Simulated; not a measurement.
# Tb2Al3Si2, r2SCAN: a self-consistent calculation at fixed positions

Program: an electronic-structure code (development build), plane waves with its own PAW datasets. The cell is disordered. It was generated, and needn't be a real material.

## Input

Lengths are in Å, energies in eV and positions fractional. Keys for the starting density, mixing and convergence are left out.

```yaml
crystal:
  lattice:
    - [6.137655, 0.047365, 0.116996]
    - [-0.415733, 5.263769, 1.326511]
    - [0.462075, -0.636286, 4.535611]
  atoms:
    - { symbol: Tb, position: [0.335036, 0.085963, 0.103434] }
    - { symbol: Tb, position: [0.694441, 0.793613, 0.492729] }
    - { symbol: Al, position: [0.887367, 0.33711, 0.297935] }
    - { symbol: Al, position: [0.756831, 0.319837, 0.822296] }
    - { symbol: Al, position: [0.054839, 0.675318, 0.918426] }
    - { symbol: Si, position: [0.230219, 0.542014, 0.457284] }
    - { symbol: Si, position: [0.06191, 0.086033, 0.650527] }
kpoints:
  mp_grid: { grid: [3, 4, 4], shift: [0.5, 0.5, 0.5] }
magnetization:
  spin_polarized: false
scf:
  occupations: { method: fermi_dirac }
hamiltonian:
  pseudopotentials: { kind: paw }
  xc: r2scan
basis:
  ecutwfc: 500
```

## Result

- Free energy: -22801.3401 eV per cell, -3257.3343 eV per atom (its zero depends on the PAW datasets)
- Energy extrapolated to zero smearing: -22801.1749 eV per cell
- Valence electrons: 55
- k-points at the start of the run: 24
- Spin: not polarised

Electrons near each atom are the smooth valence density's integral over a sphere (radii in Å: Tb 1.40, Al 1.40, Si 1.40). The spheres may overlap, only waves up to 11 Å⁻¹ are summed, and the values aren't ionic charges.

| Atom | Electrons |
|---|---|
| Tb 1 | 16.87 |
| Tb 2 | 16.84 |
| Al 3 | 2.50 |
| Al 4 | 2.38 |
| Al 5 | 2.29 |
| Si 6 | 3.24 |
| Si 7 | 3.60 |

Long-wave Fourier components of the smooth valence density, as its integral over the cell times exp(-iG·r), in electrons:

| h k l | d, Å | Re | Im |
|---|---|---|---|
| 1 0 0 | 6.078 | -7.15 | -0.07 |
| 0 1 0 | 5.402 | 14.9 | 4.72 |
| 0 0 1 | 4.545 | -5.12 | -7.66 |
| 1 -1 0 | 4.201 | 9.57 | -4.80 |
| 1 1 0 | 3.892 | -23.1 | -7.76 |
| 1 0 1 | 3.880 | -8.08 | -14.5 |
| 0 1 1 | 3.677 | 2.67 | -23.0 |
| 1 0 -1 | 3.439 | 4.82 | -24.0 |
| 0 1 -1 | 3.307 | 8.37 | -11.2 |
| 1 1 1 | 3.217 | 0.05 | 4.31 |
| 1 -1 1 | 3.090 | -16.4 | -17.5 |
| 1 -1 -1 | 3.080 | -4.21 | -18.3 |
| 2 0 0 | 3.039 | -15.0 | 1.94 |
| 1 1 -1 | 2.750 | 5.68 | -10.1 |

This state isn't known to be the ground state.
